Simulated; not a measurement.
# Rh2Te4, r2SCAN: a self-consistent calculation at fixed positions

Program: an electronic-structure code (development build), plane waves with its own PAW datasets. The cell is a known structure type with other elements put in, then strained and with its atoms displaced. It was generated, and needn't be a real material.

## Input

Lengths are in Å, energies in eV and positions fractional. Keys for the starting density, mixing and convergence are left out.

```yaml
crystal:
  lattice:
    - [6.127849, -0.002295, -0.010427]
    - [-0.002614, 7.102778, 0.003857]
    - [-0.005703, 0.001852, 3.352997]
  atoms:
    - { symbol: Rh, position: [0.986033, 0.023902, 0.006292] }
    - { symbol: Rh, position: [0.519899, 0.490116, 0.519118] }
    - { symbol: Te, position: [0.174051, 0.364724, 0.991325] }
    - { symbol: Te, position: [0.843085, 0.632413, 0.985581] }
    - { symbol: Te, position: [0.658474, 0.138909, 0.48152] }
    - { symbol: Te, position: [0.354438, 0.855109, 0.464075] }
kpoints:
  mp_grid: { grid: [3, 3, 5], shift: [0.0, 0.5, 0.0] }
magnetization:
  spin_polarized: false
scf:
  occupations: { method: fermi_dirac, width: 0.0334 }
  lower_state_search: "off"
hamiltonian:
  pseudopotentials: { kind: paw }
  xc: r2scan
basis:
  ecutwfc: 500
```

## Result

- Free energy: -40809.9793 eV per cell, -6801.6632 eV per atom (its zero depends on the PAW datasets)
- Energy extrapolated to zero smearing: -40809.9720 eV per cell
- Valence electrons: 98
- k-points at the start of the run: 23
- Spin: not polarised

Electrons near each atom are the smooth valence density's integral over a sphere (radii in Å: Rh 1.40, Te 1.40). The spheres may overlap, only waves up to 11 Å⁻¹ are summed, and the values aren't ionic charges.

| Atom | Electrons |
|---|---|
| Rh 1 | 16.11 |
| Rh 2 | 16.21 |
| Te 3 | 14.09 |
| Te 4 | 14.07 |
| Te 5 | 14.12 |
| Te 6 | 14.05 |

Long-wave Fourier components of the smooth valence density, as the integral over the cell of the density times exp(-iG·r), in electrons:

| h k l | d, Å | Re | Im |
|---|---|---|---|
| 0 1 0 | 7.103 | -1.24 | -3.12 |
| 1 0 0 | 6.128 | -1.89 | 3.10 |
| 1 -1 0 | 4.641 | 10.0 | 1.70 |
| 1 1 0 | 4.638 | 10.2 | -0.85 |
| 0 2 0 | 3.551 | 16.8 | -2.27 |
| 0 0 1 | 3.353 | 0.35 | -1.04 |
| 1 -2 0 | 3.074 | -30.8 | 9.22 |
| 1 2 0 | 3.072 | 32.5 | -2.94 |
| 2 0 0 | 3.064 | 5.83 | 0.76 |
| 0 1 1 | 3.033 | -2.12 | -5.81 |
| 0 1 -1 | 3.031 | -3.31 | 3.47 |
| 1 0 -1 | 2.946 | 41.7 | -2.26 |
| 1 0 1 | 2.937 | 39.4 | -0.62 |
| 2 -1 0 | 2.814 | 26.4 | 3.53 |

This state isn't known to be the ground state.
